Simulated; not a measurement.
# Zn2C2O6, PBE: a self-consistent calculation at fixed positions

Program: an electronic-structure code (development build), plane waves with its own PAW datasets. The cell is strained, with displaced atoms. It was generated, and needn't be a real material.

## Input

Lengths are in Å, energies in eV and positions fractional. Keys for the starting density, mixing and convergence are left out.

```yaml
crystal:
  lattice:
    - [4.62149, -0.019523, 0.035638]
    - [-2.327652, 4.072095, 0.021245]
    - [-2.27802, 1.412427, 4.929065]
  atoms:
    - { symbol: Zn, position: [0.992014, 0.005264, 0.999425] }
    - { symbol: Zn, position: [0.484237, 0.478828, 0.494718] }
    - { symbol: C, position: [0.252047, 0.74518, 0.737654] }
    - { symbol: C, position: [0.745131, 0.236673, 0.255617] }
    - { symbol: O, position: [0.536717, 0.769918, 0.745423] }
    - { symbol: O, position: [0.257632, 0.061546, 0.752276] }
    - { symbol: O, position: [0.987718, 0.46794, 0.759172] }
    - { symbol: O, position: [0.473895, 0.254882, 0.265452] }
    - { symbol: O, position: [0.756008, 0.003359, 0.231105] }
    - { symbol: O, position: [0.041641, 0.525121, 0.245766] }
kpoints:
  mp_grid: { grid: [5, 5, 4], shift: [0.0, 0.5, 0.0] }
magnetization:
  spin_polarized: false
scf:
  occupations: { method: fermi_dirac }
  lower_state_search: "off"
hamiltonian:
  pseudopotentials: { kind: paw }
  xc: pbe
basis:
  ecutwfc: 420
```

## Result

- Free energy: -10542.2837 eV per cell, -1054.2284 eV per atom (its zero depends on the PAW datasets)
- Energy extrapolated to zero smearing: -10542.2837 eV per cell
- Valence electrons: 68
- k-points at the start of the run: 51
- Spin: not polarised

Electrons near each atom are the smooth valence density's integral over a sphere (radii in Å: Zn 1.40, C 1.06, O 0.95). The spheres may overlap, only waves up to 11 Å⁻¹ are summed, and the values aren't ionic charges.

| Atom | Electrons |
|---|---|
| Zn 1 | 11.59 |
| Zn 2 | 11.66 |
| C 3 | 5.58 |
| C 4 | 6.00 |
| O 5 | 6.03 |
| O 6 | 5.77 |
| O 7 | 6.01 |
| O 8 | 5.95 |
| O 9 | 6.14 |
| O 10 | 5.91 |

Long-wave Fourier components of the smooth valence density, as the integral over the cell of the density times exp(-iG·r), in electrons:

| h k l | d, Å | Re | Im |
|---|---|---|---|
| 0 0 1 | 4.933 | 0.17 | -0.26 |
| 0 1 0 | 3.897 | 0.46 | -3.86 |
| 1 -1 -1 | 3.886 | -0.01 | 1.04 |
| 1 0 0 | 3.886 | -0.09 | -1.12 |
| 0 1 1 | 3.590 | 7.39 | 1.70 |
| 1 -1 0 | 3.546 | 6.87 | 2.07 |
| 1 0 -1 | 3.486 | 8.28 | 1.85 |
| 1 0 1 | 2.748 | 25.7 | 1.85 |
| 1 -1 -2 | 2.720 | 22.8 | -1.61 |
| 0 1 -1 | 2.709 | 24.8 | 0.46 |
| 0 0 2 | 2.466 | -11.0 | 0.38 |
| 0 1 2 | 2.414 | 1.34 | -1.11 |
| 1 -1 1 | 2.390 | -0.44 | 2.20 |
| 1 0 -2 | 2.354 | -0.68 | 0.82 |

This state isn't known to be the ground state.
